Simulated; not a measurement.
# Ca, r2SCAN: a self-consistent calculation at fixed positions

Program: an electronic-structure code (development build), plane waves with its own PAW datasets. The system is an isolated atom, molecule or cluster in a periodic box.

## Input

Lengths are in Å, energies in eV and positions fractional. Keys for the starting density, mixing and convergence are left out.

```yaml
crystal:
  lattice:
    - [8.786852, 0.0, 0.0]
    - [0.0, 8.946812, 0.0]
    - [0.0, 0.0, 11.6392]
  atoms:
    - { symbol: Ca, position: [0.069945, 0.435437, 0.07022] }
kpoints:
  mp_grid: { grid: [1, 1, 1], shift: [0.0, 0.0, 0.0] }
magnetization:
  spin_polarized: false
scf:
  occupations: { method: fermi_dirac, width: 0.1464 }
  lower_state_search: "off"
hamiltonian:
  pseudopotentials: { kind: paw }
  xc: r2scan
basis:
  ecutwfc: 500
```

## Result

- Free energy: -1819.6798 eV per cell, -1819.6798 eV per atom (its zero depends on the PAW datasets)
- Energy extrapolated to zero smearing: -1819.6765 eV per cell
- Valence electrons: 10
- k-points at the start of the run: 1
- Spin: not polarised

Electrons near each atom are the smooth valence density's integral over a sphere (radii in Å: Ca 1.40). The spheres may overlap, only waves up to 11 Å⁻¹ are summed, and the values aren't ionic charges.

| Atom | Electrons |
|---|---|
| Ca 1 | 8.17 |

Long-wave Fourier components of the smooth valence density, as its integral over the cell times exp(-iG·r), in electrons:

| h k l | d, Å | Re | Im |
|---|---|---|---|
| 0 0 1 | 11.639 | 8.45 | -3.99 |
| 0 1 0 | 8.947 | -8.20 | -3.52 |
| 1 0 0 | 8.787 | 8.04 | -3.78 |
| 0 1 1 | 7.093 | -8.45 | 0.30 |
| 0 1 -1 | 7.093 | -5.60 | -6.33 |
| 1 0 1 | 7.013 | 5.36 | -6.49 |
| 1 0 -1 | 7.013 | 8.42 | 0.01 |
| 1 1 0 | 6.269 | -8.11 | 0.27 |
| 1 -1 0 | 6.269 | -5.38 | 6.07 |
| 0 0 2 | 5.820 | 5.05 | -6.14 |
| 1 1 1 | 5.519 | -6.89 | 3.55 |
| 1 1 -1 | 5.519 | -7.12 | -3.07 |
| 1 -1 1 | 5.519 | -2.18 | 7.44 |
| 1 -1 -1 | 5.519 | -7.13 | 3.05 |

This state isn't known to be the ground state.
